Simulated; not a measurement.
# Ce12Al4, a composed functional: a self-consistent calculation at fixed positions

Program: an electronic-structure code (development build), plane waves with its own PAW datasets. The cell matches entry 1522358 of the Crystallography Open Database, at 1.000 times its volume per atom.

## Input

Lengths are in Å, energies in eV and positions fractional. Keys for the starting density, mixing and convergence are left out.

```yaml
crystal:
  lattice:
    - [12.458, 0.0, 0.0]
    - [0.0, 5.336, 0.0]
    - [0.03702, 0.0, 6.8419]
  atoms:
    - { symbol: Ce, position: [0.652, 0.25, 0.495] }
    - { symbol: Ce, position: [0.348, 0.75, 0.505] }
    - { symbol: Ce, position: [0.19, 0.25, 0.044] }
    - { symbol: Ce, position: [0.81, 0.75, 0.956] }
    - { symbol: Ce, position: [0.435, 0.25, 0.791] }
    - { symbol: Ce, position: [0.565, 0.75, 0.209] }
    - { symbol: Al, position: [0.158, 0.25, 0.5] }
    - { symbol: Al, position: [0.842, 0.75, 0.5] }
    - { symbol: Ce, position: [0.937, 0.25, 0.218] }
    - { symbol: Ce, position: [0.063, 0.75, 0.782] }
    - { symbol: Al, position: [0.69, 0.25, 0.95] }
    - { symbol: Al, position: [0.31, 0.75, 0.05] }
    - { symbol: Ce, position: [0.402, 0.25, 0.265] }
    - { symbol: Ce, position: [0.598, 0.75, 0.735] }
    - { symbol: Ce, position: [0.929, 0.25, 0.736] }
    - { symbol: Ce, position: [0.071, 0.75, 0.264] }
kpoints:
  mp_grid: { grid: [2, 4, 3], shift: [0.0, 0.0, 0.0] }
magnetization:
  spin_polarized: false
scf:
  occupations: { method: fermi_dirac }
  lower_state_search: standard
hamiltonian:
  pseudopotentials: { kind: paw }
  xc: { exchange: r2scan, correlation: pbesol }
basis:
  ecutwfc: 500
```

## Result

- Free energy: -81369.0338 eV per cell, -5085.5646 eV per atom (its zero depends on the PAW datasets)
- Energy extrapolated to zero smearing: -81368.1651 eV per cell
- Valence electrons: 156
- k-points at the start of the run: 12
- Spin: not polarised

Electrons near each atom are the smooth valence density's integral over a sphere (radii in Å: Ce 1.40, Al 1.40). The spheres may overlap, only waves up to 11 Å⁻¹ are summed, and the values aren't ionic charges.

| Atom | Electrons |
|---|---|
| Ce 1 | 9.41 |
| Ce 2 | 9.41 |
| Ce 3 | 9.47 |
| Ce 4 | 9.47 |
| Ce 5 | 9.42 |
| Ce 6 | 9.42 |
| Al 7 | 1.92 |
| Al 8 | 1.92 |
| Ce 9 | 9.43 |
| Ce 10 | 9.43 |
| Al 11 | 2.02 |
| Al 12 | 2.02 |
| Ce 13 | 9.54 |
| Ce 14 | 9.54 |
| Ce 15 | 9.45 |
| Ce 16 | 9.45 |

Long-wave Fourier components of the smooth valence density, as its integral over the cell times exp(-iG·r), in electrons:

| h k l | d, Å | Re | Im |
|---|---|---|---|
| 1 0 0 | 12.458 | -1.68 | 0.00 |
| 0 0 1 | 6.842 | 4.41 | 0.00 |
| 2 0 0 | 6.229 | 19.3 | 0.00 |
| 1 0 1 | 6.011 | 2.33 | 0.00 |
| 1 0 -1 | 5.983 | 22.5 | 0.00 |
| 1 1 0 | 4.905 | -4.24 | 0.00 |
| 1 -1 0 | 4.905 | 4.24 | 0.00 |
| 2 0 1 | 4.619 | -3.31 | 0.00 |
| 2 0 -1 | 4.594 | -2.99 | 0.00 |
| 0 1 1 | 4.208 | -3.66 | 0.00 |
| 0 1 -1 | 4.208 | 3.66 | 0.00 |
| 3 0 0 | 4.153 | 8.37 | 0.00 |
| 2 1 0 | 4.052 | 16.7 | 0.00 |
| 2 -1 0 | 4.052 | -16.7 | 0.00 |

This state isn't known to be the ground state.
